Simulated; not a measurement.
# VF3K, PBE +U: a self-consistent calculation at fixed positions

Program: an electronic-structure code (development build), plane waves with its own PAW datasets. The cell is a known structure type with other elements put in, at an estimated volume. It was generated, and needn't be a real material.

## Input

Lengths are in Å, energies in eV and positions fractional. Keys for the starting density, mixing and convergence are left out.

```yaml
crystal:
  lattice:
    - [4.14751737, 0.0, 0.0]
    - [0.0, 4.14751737, 0.0]
    - [0.0, 0.0, 4.14751737]
  atoms:
    - { symbol: V, position: [0.0, 0.0, 0.0], spin: 3.0 }
    - { symbol: F, position: [0.5, 0.0, 0.0] }
    - { symbol: F, position: [0.0, 0.5, 0.0] }
    - { symbol: F, position: [0.0, 0.0, 0.5] }
    - { symbol: K, position: [0.5, 0.5, 0.5] }
kpoints:
  mp_grid: { grid: [4, 4, 4], shift: [0.5, 0.5, 0.5] }
magnetization:
  spin_polarized: true
scf:
  occupations: { method: fermi_dirac, width: 0.0176 }
hamiltonian:
  pseudopotentials: { kind: paw }
  xc: pbe
  hubbard:
    projectors: all-electron-ortho-atomic
    sites: [{ species: V, l: d, u_eff: 4.94 }]
basis:
  ecutwfc: 420
```

## Result

- Free energy: -6878.8604 eV per cell, -1375.7721 eV per atom (its zero depends on the PAW datasets)
- Energy extrapolated to zero smearing: -6878.8604 eV per cell
- Valence electrons: 43
- k-points at the start of the run: 4
- Spin: collinear
- Total spin moment of the cell: about 3.0 μB

Electrons near each atom are the smooth valence density's integral over a sphere (radii in Å: V 1.40, F 0.96, K 1.40). The spheres may overlap, only waves up to 11 Å⁻¹ are summed, and the values aren't ionic charges. The spin moments are the program's own, from other spheres that don't overlap.

| Atom | Electrons | Spin moment, μB |
|---|---|---|
| V 1 | 12.28 | 2.26 |
| F 2 | 6.75 | 0.02 |
| F 3 | 6.75 | 0.02 |
| F 4 | 6.75 | 0.02 |
| K 5 | 7.83 | 0.00 |

Eigenvalues of the Hubbard occupation matrices (spin up; spin down):

- V 1 3d: 0.10 0.10 1.00 1.00 1.00; 0.03 0.03 0.03 0.09 0.09

Long-wave Fourier components of the smooth valence density, as its integral over the cell times exp(-iG·r), in electrons:

| h k l | d, Å | Re | Im |
|---|---|---|---|
| 0 0 1 | 4.147 | 9.84 | 0.00 |
| 0 1 0 | 4.147 | 9.84 | 0.00 |
| 1 0 0 | 4.147 | 9.84 | 0.00 |
| 0 1 1 | 2.933 | 7.71 | 0.00 |
| 0 1 -1 | 2.933 | 7.71 | 0.00 |
| 1 0 1 | 2.933 | 7.71 | 0.00 |
| 1 0 -1 | 2.933 | 7.71 | 0.00 |
| 1 1 0 | 2.933 | 7.71 | 0.00 |
| 1 -1 0 | 2.933 | 7.71 | 0.00 |
| 1 1 1 | 2.395 | -11.2 | 0.00 |
| 1 1 -1 | 2.395 | -11.2 | 0.00 |
| 1 -1 1 | 2.395 | -11.2 | 0.00 |
| 1 -1 -1 | 2.395 | -11.2 | 0.00 |
| 0 0 2 | 2.074 | 21.7 | 0.00 |

This state isn't known to be the ground state.
